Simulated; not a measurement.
# Au, revPBE: a self-consistent calculation at fixed positions

Program: an electronic-structure code (development build), plane waves with its own PAW datasets. The cell matches entry 9013044 of the Crystallography Open Database, at 1.014 times its volume per atom.

## Input

Lengths are in Å, energies in eV and positions fractional. Keys for the starting density, mixing and convergence are left out.

```yaml
crystal:
  lattice:
    - [0.0, 2.08242138, 2.08242138]
    - [2.08242138, 0.0, 2.08242138]
    - [2.08242138, 2.08242138, 0.0]
  atoms:
    - { symbol: Au, position: [0.0, 0.0, 0.0] }
kpoints:
  mp_grid: { grid: [7, 7, 7], shift: [0.0, 0.0, 0.0] }
magnetization:
  spin_polarized: false
scf:
  occupations: { method: fermi_dirac }
  lower_state_search: "off"
hamiltonian:
  pseudopotentials: { kind: paw }
  xc: revpbe
basis:
  ecutwfc: 420
```

## Result

- Free energy: -13159.4560 eV per cell, -13159.4560 eV per atom (its zero depends on the PAW datasets)
- Energy extrapolated to zero smearing: -13159.4544 eV per cell
- Valence electrons: 19
- k-points at the start of the run: 20
- Spin: not polarised

Electrons near each atom are the smooth valence density's integral over a sphere (radii in Å: Au 1.40). The spheres may overlap, only waves up to 11 Å⁻¹ are summed, and the values aren't ionic charges.

| Atom | Electrons |
|---|---|
| Au 1 | 17.79 |

Long-wave Fourier components of the smooth valence density, as its integral over the cell times exp(-iG·r), in electrons:

| h k l | d, Å | Re | Im |
|---|---|---|---|
| 0 0 1 | 2.405 | 9.24 | 0.00 |
| 0 1 0 | 2.405 | 9.24 | 0.00 |
| 1 0 0 | 2.405 | 9.24 | 0.00 |
| 1 1 1 | 2.405 | 9.24 | 0.00 |
| 0 1 1 | 2.082 | 7.56 | 0.00 |
| 1 0 1 | 2.082 | 7.56 | 0.00 |
| 1 1 0 | 2.082 | 7.56 | 0.00 |
| 0 1 -1 | 1.472 | 3.60 | 0.00 |
| 1 0 -1 | 1.472 | 3.60 | 0.00 |
| 1 1 2 | 1.472 | 3.60 | 0.00 |
| 1 2 1 | 1.472 | 3.60 | 0.00 |
| 1 -1 0 | 1.472 | 3.60 | 0.00 |
| 2 1 1 | 1.472 | 3.60 | 0.00 |
| 1 1 -1 | 1.256 | 2.07 | 0.00 |

This state isn't known to be the ground state.
